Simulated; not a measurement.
# Eu8Ir2Os, PBE: a self-consistent calculation at fixed positions

Program: an electronic-structure code (development build), plane waves with its own PAW datasets. The cell is a crystal's, with a point defect. It was generated, and needn't be a real material.

## Input

Lengths are in Å, energies in eV and positions fractional. Keys for the starting density, mixing and convergence are left out.

```yaml
crystal:
  lattice:
    - [-4.878817, 4.736067, 4.437137]
    - [4.622839, -4.842332, 4.274254]
    - [5.038705, 5.002219, -4.552749]
  atoms:
    - { symbol: Eu, position: [0.25212, 0.941254, 0.317657] }
    - { symbol: Eu, position: [0.662624, 0.879094, 0.167882] }
    - { symbol: Eu, position: [0.629974, 0.934849, 0.709441] }
    - { symbol: Eu, position: [0.710226, 0.532105, 0.811634] }
    - { symbol: Eu, position: [0.526281, 0.323425, 0.180757] }
    - { symbol: Eu, position: [0.06271, 0.772973, 0.704401] }
    - { symbol: Eu, position: [0.146509, 0.311848, 0.813302] }
    - { symbol: Eu, position: [0.061555, 0.39094, 0.297449] }
    - { symbol: Ir, position: [0.019782, 0.014203, 0.013561] }
    - { symbol: Ir, position: [0.741931, 0.27983, 0.471] }
    - { symbol: Os, position: [0.424784, 0.660644, 0.3281] }
kpoints:
  mp_grid: { grid: [3, 3, 3], shift: [0.5, 0.0, 0.0] }
magnetization:
  spin_polarized: false
scf:
  occupations: { method: fermi_dirac }
  lower_state_search: "off"
hamiltonian:
  pseudopotentials: { kind: paw }
  xc: pbe
basis:
  ecutwfc: 420
```

## Result

- Free energy: -105334.0515 eV per cell, -9575.8229 eV per atom (its zero depends on the PAW datasets)
- Energy extrapolated to zero smearing: -105330.5466 eV per cell
- Valence electrons: 186
- k-points at the start of the run: 14
- Spin: not polarised

Electrons near each atom are the smooth valence density's integral over a sphere (radii in Å: Eu 1.40, Ir 1.40, Os 1.40). The spheres may overlap, only waves up to 11 Å⁻¹ are summed, and the values aren't ionic charges.

| Atom | Electrons |
|---|---|
| Eu 1 | 14.67 |
| Eu 2 | 14.70 |
| Eu 3 | 14.78 |
| Eu 4 | 14.70 |
| Eu 5 | 14.74 |
| Eu 6 | 14.72 |
| Eu 7 | 14.64 |
| Eu 8 | 14.78 |
| Ir 9 | 15.81 |
| Ir 10 | 15.79 |
| Os 11 | 14.73 |

Long-wave Fourier components of the smooth valence density, as its integral over the cell times exp(-iG·r), in electrons:

| h k l | d, Å | Re | Im |
|---|---|---|---|
| 0 0 1 | 6.963 | -0.07 | -15.0 |
| 1 -1 0 | 6.744 | 1.82 | 8.76 |
| 1 0 -1 | 6.653 | 25.0 | -24.4 |
| 0 1 -1 | 6.560 | 19.3 | 0.32 |
| 1 0 0 | 6.414 | 1.62 | 9.13 |
| 0 1 0 | 6.282 | 6.72 | -1.51 |
| 1 -1 1 | 4.866 | 51.5 | 8.71 |
| 1 -1 -1 | 4.823 | 28.9 | -9.21 |
| 1 1 -1 | 4.349 | -0.64 | 20.5 |
| 1 0 -2 | 4.012 | -7.65 | 2.39 |
| 0 1 -2 | 4.003 | 2.50 | 5.84 |
| 2 -1 -1 | 3.895 | -5.03 | -2.63 |
| 2 -1 0 | 3.856 | 3.56 | -11.2 |
| 1 0 1 | 3.855 | -5.43 | 20.3 |

This state isn't known to be the ground state.
